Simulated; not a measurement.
# Cu4Cr4S8Se, PBE: a self-consistent calculation at fixed positions

Program: an electronic-structure code (development build), plane waves with its own PAW datasets. The cell is a crystal's, with a point defect. It was generated, and needn't be a real material.

## Input

Lengths are in Å, energies in eV and positions fractional. Keys for the starting density, mixing and convergence are left out.

```yaml
crystal:
  lattice:
    - [5.573926, 3.065739, -0.0838]
    - [-3.71922, 6.137141, 0.057016]
    - [3.617054, -2.045763, 6.611921]
  atoms:
    - { symbol: Cu, position: [0.354685, 0.450239, 0.435711] }
    - { symbol: Cu, position: [0.32066, 0.990151, 0.465581] }
    - { symbol: Cu, position: [0.860214, 0.218102, 0.449736] }
    - { symbol: Cu, position: [0.844607, 0.7097, 0.436762] }
    - { symbol: Cr, position: [0.992261, 0.979983, 0.001855] }
    - { symbol: Cr, position: [0.012061, 0.485759, 0.973077] }
    - { symbol: Cr, position: [0.5227, 0.244154, 0.996573] }
    - { symbol: Cr, position: [0.517878, 0.747464, 0.009338] }
    - { symbol: S, position: [0.24042, 0.165693, 0.786511] }
    - { symbol: S, position: [0.222491, 0.651927, 0.793954] }
    - { symbol: S, position: [0.72413, 0.404753, 0.807464] }
    - { symbol: S, position: [0.756846, 0.910651, 0.802459] }
    - { symbol: S, position: [0.277618, 0.103172, 0.218402] }
    - { symbol: S, position: [0.250082, 0.610779, 0.222] }
    - { symbol: S, position: [0.73408, 0.349245, 0.220856] }
    - { symbol: S, position: [0.755506, 0.855281, 0.226907] }
    - { symbol: Se, position: [0.01227, 0.484016, 0.681173] }
kpoints:
  mp_grid: { grid: [3, 3, 3], shift: [0.0, 0.5, 0.0] }
magnetization:
  spin_polarized: false
scf:
  occupations: { method: fermi_dirac }
  lower_state_search: "off"
hamiltonian:
  pseudopotentials: { kind: paw }
  xc: pbe
basis:
  ecutwfc: 420
```

## Result

- Free energy: -52692.9560 eV per cell, -3099.5856 eV per atom (its zero depends on the PAW datasets)
- Energy extrapolated to zero smearing: -52692.5651 eV per cell
- Valence electrons: 196
- k-points at the start of the run: 14
- Spin: not polarised

Electrons near each atom are the smooth valence density's integral over a sphere (radii in Å: Cu 1.40, Cr 1.40, S 1.32, Se 1.40). The spheres may overlap, only waves up to 11 Å⁻¹ are summed, and the values aren't ionic charges.

| Atom | Electrons |
|---|---|
| Cu 1 | 18.49 |
| Cu 2 | 18.43 |
| Cu 3 | 18.40 |
| Cu 4 | 18.24 |
| Cr 5 | 13.18 |
| Cr 6 | 13.52 |
| Cr 7 | 13.27 |
| Cr 8 | 13.15 |
| S 9 | 5.39 |
| S 10 | 6.00 |
| S 11 | 5.80 |
| S 12 | 5.35 |
| S 13 | 5.32 |
| S 14 | 5.26 |
| S 15 | 5.34 |
| S 16 | 5.33 |
| Se 17 | 16.26 |

Long-wave Fourier components of the smooth valence density, as its integral over the cell times exp(-iG·r), in electrons:

| h k l | d, Å | Re | Im |
|---|---|---|---|
| 0 0 1 | 6.666 | -13.2 | -9.16 |
| 0 1 0 | 6.354 | -14.1 | -5.90 |
| 0 1 -1 | 6.276 | 2.67 | 17.6 |
| 1 0 0 | 6.101 | 16.6 | 0.07 |
| 1 0 1 | 5.302 | -5.95 | 20.8 |
| 1 -1 1 | 4.804 | -2.24 | -13.3 |
| 1 1 0 | 4.624 | -14.8 | 1.66 |
| 1 -1 0 | 4.207 | -6.76 | -2.48 |
| 1 1 -1 | 4.043 | 5.40 | 17.9 |
| 1 0 -1 | 3.979 | -9.82 | -8.21 |
| 0 1 1 | 3.803 | 6.27 | -5.20 |
| 0 1 -2 | 3.752 | 9.87 | -2.81 |
| 1 -1 2 | 3.648 | 11.9 | 8.66 |
| 1 1 1 | 3.595 | 8.47 | -7.04 |

This state isn't known to be the ground state.
